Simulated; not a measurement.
# Cd2Yb4Se8, PBE: a self-consistent calculation at fixed positions

Program: an electronic-structure code (development build), plane waves with its own PAW datasets. The cell matches entry 1537158 of the Crystallography Open Database, at 0.983 times its volume per atom.

## Input

Lengths are in Å, energies in eV and positions fractional. Keys for the starting density, mixing and convergence are left out.

```yaml
crystal:
  lattice:
    - [0.0, 5.730985, 5.730985]
    - [5.730985, 0.0, 5.730985]
    - [5.730985, 5.730985, 0.0]
  atoms:
    - { symbol: Cd, position: [0.0, 0.0, 0.0] }
    - { symbol: Cd, position: [0.25, 0.25, 0.25] }
    - { symbol: Yb, position: [0.625, 0.625, 0.625] }
    - { symbol: Yb, position: [0.125, 0.625, 0.625] }
    - { symbol: Yb, position: [0.625, 0.625, 0.125] }
    - { symbol: Yb, position: [0.625, 0.125, 0.625] }
    - { symbol: Se, position: [0.378, 0.378, 0.378] }
    - { symbol: Se, position: [0.384, 0.872, 0.872] }
    - { symbol: Se, position: [0.378, 0.378, 0.866] }
    - { symbol: Se, position: [0.872, 0.384, 0.872] }
    - { symbol: Se, position: [0.866, 0.378, 0.378] }
    - { symbol: Se, position: [0.872, 0.872, 0.872] }
    - { symbol: Se, position: [0.378, 0.866, 0.378] }
    - { symbol: Se, position: [0.872, 0.872, 0.384] }
kpoints:
  mp_grid: { grid: [3, 3, 3], shift: [0.0, 0.0, 0.0] }
magnetization:
  spin_polarized: false
scf:
  occupations: { method: fermi_dirac }
  lower_state_search: "off"
hamiltonian:
  pseudopotentials: { kind: paw }
  xc: pbe
basis:
  ecutwfc: 420
```

## Result

- Free energy: -115458.8778 eV per cell, -8247.0627 eV per atom (its zero depends on the PAW datasets)
- Energy extrapolated to zero smearing: -115458.5374 eV per cell
- Valence electrons: 264
- k-points at the start of the run: 4
- Spin: not polarised

Electrons near each atom are the smooth valence density's integral over a sphere (radii in Å: Cd 1.40, Yb 1.40, Se 1.40). The spheres may overlap, only waves up to 11 Å⁻¹ are summed, and the values aren't ionic charges.

| Atom | Electrons |
|---|---|
| Cd 1 | 18.84 |
| Cd 2 | 18.84 |
| Yb 3 | 21.98 |
| Yb 4 | 21.98 |
| Yb 5 | 21.98 |
| Yb 6 | 21.98 |
| Se 7 | 15.13 |
| Se 8 | 15.13 |
| Se 9 | 15.13 |
| Se 10 | 15.13 |
| Se 11 | 15.13 |
| Se 12 | 15.13 |
| Se 13 | 15.13 |
| Se 14 | 15.13 |

Long-wave Fourier components of the smooth valence density, as its integral over the cell times exp(-iG·r), in electrons:

| h k l | d, Å | Re | Im |
|---|---|---|---|
| 0 0 1 | 6.618 | -14.9 | 14.9 |
| 0 1 0 | 6.618 | -14.9 | 14.9 |
| 1 0 0 | 6.618 | -14.9 | 14.9 |
| 1 1 1 | 6.618 | -14.9 | -14.9 |
| 0 1 -1 | 4.052 | 31.5 | 0.00 |
| 1 0 -1 | 4.052 | 31.5 | 0.00 |
| 1 1 2 | 4.052 | 31.5 | 0.00 |
| 1 -1 0 | 4.052 | 31.5 | 0.00 |
| 1 2 1 | 4.052 | 31.5 | 0.00 |
| 2 1 1 | 4.052 | 31.5 | 0.00 |
| 0 1 2 | 3.456 | 38.9 | 38.9 |
| 0 2 1 | 3.456 | 38.9 | 38.9 |
| 1 0 2 | 3.456 | 38.9 | 38.9 |
| 1 1 -1 | 3.456 | 38.9 | -38.9 |

This state isn't known to be the ground state.
